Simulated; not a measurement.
# Pb2Sb4, PBEsol with spin-orbit coupling: a self-consistent calculation at fixed positions

Program: an electronic-structure code (development build), plane waves with its own PAW datasets. The cell is a known structure type with other elements put in, at an estimated volume. It was generated, and needn't be a real material.

## Input

Lengths are in Å, energies in eV and positions fractional. Keys for the starting density, mixing and convergence are left out.

```yaml
crystal:
  lattice:
    - [5.107527, 0.0, 0.0]
    - [0.0, 4.298453, 0.0]
    - [-1.86388, 0.0, 9.11646]
  atoms:
    - { symbol: Pb, position: [0.41978, 0.25, 0.2847] }
    - { symbol: Pb, position: [0.58022, 0.75, 0.7153] }
    - { symbol: Sb, position: [0.82881, 0.25, 0.02234] }
    - { symbol: Sb, position: [0.17119, 0.75, 0.97766] }
    - { symbol: Sb, position: [0.0391, 0.25, 0.6047] }
    - { symbol: Sb, position: [0.9609, 0.75, 0.3953] }
kpoints:
  mp_grid: { grid: [4, 4, 2], shift: [0.0, 0.0, 0.5] }
magnetization:
  noncollinear: true
  spin_orbit: true
scf:
  occupations: { method: fermi_dirac }
hamiltonian:
  pseudopotentials: { kind: paw_fr }
  xc: pbesol
basis:
  ecutwfc: 420
```

## Result

- Free energy: -49226.3612 eV per cell, -8204.3935 eV per atom (its zero depends on the PAW datasets)
- Energy extrapolated to zero smearing: -49226.3165 eV per cell
- Valence electrons: 88
- k-points at the start of the run: 12
- Spin: spinor wavefunctions, with every site's spin moment under 0.01 μB

Electrons near each atom are the smooth valence density's integral over a sphere (radii in Å: Pb 1.40, Sb 1.40). The spheres may overlap, only waves up to 11 Å⁻¹ are summed, and the values aren't ionic charges.

| Atom | Electrons |
|---|---|
| Pb 1 | 11.89 |
| Pb 2 | 11.89 |
| Sb 3 | 13.01 |
| Sb 4 | 13.01 |
| Sb 5 | 13.02 |
| Sb 6 | 13.02 |

Long-wave Fourier components of the smooth valence density, as its integral over the cell times exp(-iG·r), in electrons:

| h k l | d, Å | Re | Im |
|---|---|---|---|
| 1 0 0 | 5.004 | 15.9 | 0.00 |
| 1 0 -1 | 4.812 | 0.52 | 0.00 |
| 0 0 2 | 4.558 | 9.30 | 0.00 |
| 1 0 1 | 4.057 | -5.97 | 0.00 |
| 0 1 1 | 3.888 | -8.12 | 0.00 |
| 0 1 -1 | 3.888 | 8.12 | 0.00 |
| 1 0 -2 | 3.766 | 25.1 | 0.00 |
| 1 1 0 | 3.261 | 4.27 | 0.00 |
| 1 -1 0 | 3.261 | -4.27 | 0.00 |
| 1 1 -1 | 3.206 | -1.87 | 0.00 |
| 1 -1 -1 | 3.206 | 1.87 | 0.00 |
| 0 1 2 | 3.127 | -16.2 | 0.00 |
| 0 1 -2 | 3.127 | 16.2 | 0.00 |
| 1 0 2 | 3.077 | 28.0 | 0.00 |

This state isn't known to be the ground state.
